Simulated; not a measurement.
# Bi4Ca4, r2SCAN: a self-consistent calculation at fixed positions

Program: an electronic-structure code (development build), plane waves with its own PAW datasets. The cell is a known structure type with other elements put in, at an estimated volume. It was generated, and needn't be a real material.

## Input

Lengths are in Å, energies in eV and positions fractional. Keys for the starting density, mixing and convergence are left out.

```yaml
crystal:
  lattice:
    - [8.743033, 0.0, 0.0]
    - [0.0, 5.031511, 0.0]
    - [0.0, 0.0, 6.717097]
  atoms:
    - { symbol: Bi, position: [0.033, 0.25, 0.631] }
    - { symbol: Bi, position: [0.467, 0.75, 0.131] }
    - { symbol: Bi, position: [0.533, 0.25, 0.869] }
    - { symbol: Bi, position: [0.967, 0.75, 0.369] }
    - { symbol: Ca, position: [0.18, 0.25, 0.129] }
    - { symbol: Ca, position: [0.32, 0.75, 0.629] }
    - { symbol: Ca, position: [0.68, 0.25, 0.371] }
    - { symbol: Ca, position: [0.82, 0.75, 0.871] }
kpoints:
  mp_grid: { grid: [2, 4, 3], shift: [0.0, 0.0, 0.5] }
magnetization:
  spin_polarized: false
scf:
  occupations: { method: gaussian, width: 0.0391 }
  lower_state_search: "off"
hamiltonian:
  pseudopotentials: { kind: paw }
  xc: r2scan
basis:
  ecutwfc: 500
```

## Result

- Free energy: -56935.9012 eV per cell, -7116.9877 eV per atom (its zero depends on the PAW datasets)
- Energy extrapolated to zero smearing: -56935.8993 eV per cell
- Valence electrons: 100
- k-points at the start of the run: 12
- Spin: not polarised

Electrons near each atom are the smooth valence density's integral over a sphere (radii in Å: Bi 1.40, Ca 1.40). The spheres may overlap, only waves up to 11 Å⁻¹ are summed, and the values aren't ionic charges.

| Atom | Electrons |
|---|---|
| Bi 1 | 12.90 |
| Bi 2 | 12.90 |
| Bi 3 | 12.90 |
| Bi 4 | 12.90 |
| Ca 5 | 8.28 |
| Ca 6 | 8.28 |
| Ca 7 | 8.28 |
| Ca 8 | 8.28 |

Long-wave Fourier components of the smooth valence density, as its integral over the cell times exp(-iG·r), in electrons:

| h k l | d, Å | Re | Im |
|---|---|---|---|
| 1 0 1 | 5.327 | -22.7 | 0.00 |
| 1 0 -1 | 5.327 | -22.7 | 0.00 |
| 2 0 0 | 4.372 | 21.6 | 0.00 |
| 0 1 1 | 4.027 | 10.7 | 0.00 |
| 0 1 -1 | 4.027 | -10.7 | 0.00 |
| 2 0 1 | 3.664 | -3.07 | 0.00 |
| 2 0 -1 | 3.664 | 3.07 | 0.00 |
| 1 1 1 | 3.658 | -10.5 | 0.00 |
| 1 1 -1 | 3.658 | -10.5 | 0.00 |
| 1 -1 1 | 3.658 | 10.5 | 0.00 |
| 1 -1 -1 | 3.658 | 10.5 | 0.00 |
| 0 0 2 | 3.358 | -3.91 | 0.00 |
| 2 1 0 | 3.300 | -32.2 | 0.00 |
| 2 -1 0 | 3.300 | 32.2 | 0.00 |

This state isn't known to be the ground state.
